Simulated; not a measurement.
# PbOSr3, a composed functional: a self-consistent calculation at fixed positions

Program: an electronic-structure code (development build), plane waves with its own PAW datasets. The cell is a slab in vacuum. It was generated, and needn't be a real material.

## Input

Lengths are in Å, energies in eV and positions fractional. Keys for the starting density, mixing and convergence are left out.

```yaml
crystal:
  lattice:
    - [5.207214, 0.0, 0.0]
    - [-0.030223, 5.069029, 0.0]
    - [0.0, 0.0, 13.514943]
  atoms:
    - { symbol: Pb, position: [0.015299, 0.005565, 0.286362] }
    - { symbol: O, position: [0.501553, 0.50561, 0.095415] }
    - { symbol: Sr, position: [0.999731, 0.495403, 0.094138] }
    - { symbol: Sr, position: [0.50114, 0.011598, 0.093666] }
    - { symbol: Sr, position: [0.51055, 0.504153, 0.282768] }
kpoints:
  mp_grid: { grid: [4, 4, 1], shift: [0.5, 0.5, 0.0] }
magnetization:
  spin_polarized: false
scf:
  occupations: { method: fermi_dirac }
  lower_state_search: "off"
hamiltonian:
  pseudopotentials: { kind: paw }
  xc: { exchange: rpbe, correlation: lda }
basis:
  ecutwfc: 420
```

## Result

- Free energy: -23381.3916 eV per cell, -4676.2783 eV per atom (its zero depends on the PAW datasets)
- Energy extrapolated to zero smearing: -23381.3439 eV per cell
- Valence electrons: 50
- k-points at the start of the run: 8
- Spin: not polarised

Electrons near each atom are the smooth valence density's integral over a sphere (radii in Å: Pb 1.40, O 0.95, Sr 1.40). The spheres may overlap, only waves up to 11 Å⁻¹ are summed, and the values aren't ionic charges.

| Atom | Electrons |
|---|---|
| Pb 1 | 12.10 |
| O 2 | 5.65 |
| Sr 3 | 8.06 |
| Sr 4 | 8.08 |
| Sr 5 | 8.03 |

Long-wave Fourier components of the smooth valence density, as the integral over the cell of the density times exp(-iG·r), in electrons:

| h k l | d, Å | Re | Im |
|---|---|---|---|
| 0 0 1 | 13.515 | 15.6 | -36.5 |
| 0 0 2 | 6.758 | -10.4 | -12.1 |
| 1 0 0 | 5.207 | -1.53 | -0.49 |
| 0 1 0 | 5.069 | -1.51 | -0.73 |
| 1 0 1 | 4.859 | -6.23 | -0.46 |
| 1 0 -1 | 4.859 | -5.23 | 0.94 |
| 0 1 1 | 4.746 | -6.15 | -1.06 |
| 0 1 -1 | 4.746 | -5.19 | 0.32 |
| 0 0 3 | 4.505 | 6.46 | -4.92 |
| 1 0 2 | 4.125 | -4.75 | 7.36 |
| 1 0 -2 | 4.125 | -5.45 | -6.34 |
| 0 1 2 | 4.055 | -5.35 | 6.83 |
| 0 1 -2 | 4.055 | -4.70 | -6.83 |
| 1 -1 0 | 3.643 | 8.54 | -0.86 |

This state isn't known to be the ground state.
